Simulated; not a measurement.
# EuSc4Sb2, r2SCAN: a self-consistent calculation at fixed positions

Program: an electronic-structure code (development build), plane waves with its own PAW datasets. The cell is a known structure type with other elements put in, then strained and with its atoms displaced. It was generated, and needn't be a real material.

## Input

Lengths are in Å, energies in eV and positions fractional. Keys for the starting density, mixing and convergence are left out.

```yaml
crystal:
  lattice:
    - [2.34105, 4.070882, -0.006666]
    - [-2.373597, 4.089673, -0.051556]
    - [0.089055, -2.778746, 8.153741]
  atoms:
    - { symbol: Eu, position: [0.009974, 0.026309, 0.981846], spin: 7.0 }
    - { symbol: Sc, position: [0.1555, 0.0965, 0.430974], spin: 0.0 }
    - { symbol: Sc, position: [0.895592, 0.823307, 0.614379], spin: 0.0 }
    - { symbol: Sc, position: [0.412534, 0.385567, 0.286035], spin: 0.0 }
    - { symbol: Sc, position: [0.613029, 0.567222, 0.751801], spin: 0.0 }
    - { symbol: Sb, position: [0.241015, 0.32582, 0.815578], spin: 0.0 }
    - { symbol: Sb, position: [0.773699, 0.704419, 0.185512], spin: 0.0 }
kpoints:
  mp_grid: { grid: [5, 5, 3], shift: [0.5, 0.0, 0.5] }
magnetization:
  spin_polarized: true
scf:
  occupations: { method: fermi_dirac, width: 0.051 }
hamiltonian:
  pseudopotentials: { kind: paw }
  xc: r2scan
basis:
  ecutwfc: 500
```

## Result

- Free energy: -30342.5506 eV per cell, -4334.6501 eV per atom (its zero depends on the PAW datasets)
- Energy extrapolated to zero smearing: -30342.5217 eV per cell
- Valence electrons: 91
- k-points at the start of the run: 38
- Spin: collinear
- Total spin moment of the cell: about 9.3 μB

Electrons near each atom are the smooth valence density's integral over a sphere (radii in Å: Eu 1.40, Sc 1.40, Sb 1.40). The spheres may overlap, only waves up to 11 Å⁻¹ are summed, and the values aren't ionic charges. The spin moments are the program's own, from other spheres that don't overlap.

| Atom | Electrons | Spin moment, μB |
|---|---|---|
| Eu 1 | 15.06 | 6.79 |
| Sc 2 | 9.56 | 0.41 |
| Sc 3 | 9.66 | 0.51 |
| Sc 4 | 9.68 | 0.16 |
| Sc 5 | 9.82 | 0.28 |
| Sb 6 | 13.52 | -0.05 |
| Sb 7 | 13.37 | -0.04 |

Long-wave Fourier components of the smooth valence density, as its integral over the cell times exp(-iG·r), in electrons:

| h k l | d, Å | Re | Im |
|---|---|---|---|
| 0 0 1 | 8.133 | 7.51 | 4.41 |
| 0 0 2 | 4.066 | -11.9 | 4.64 |
| 1 1 -1 | 4.033 | 3.22 | -4.30 |
| 0 1 0 | 4.024 | 0.55 | -0.62 |
| 1 0 0 | 4.019 | 12.2 | -1.53 |
| 0 1 -1 | 3.911 | -2.62 | 0.49 |
| 1 1 0 | 3.853 | -4.96 | 0.49 |
| 1 0 -1 | 3.848 | 0.57 | -0.83 |
| 1 1 -2 | 3.414 | 12.3 | -12.6 |
| 1 0 1 | 3.399 | 9.80 | 5.04 |
| 0 1 1 | 3.364 | 5.04 | -3.61 |
| 0 1 -2 | 3.174 | 5.31 | -2.63 |
| 1 0 -2 | 3.110 | -1.62 | -1.59 |
| 1 1 1 | 3.108 | 4.01 | 0.27 |

This state isn't known to be the ground state.
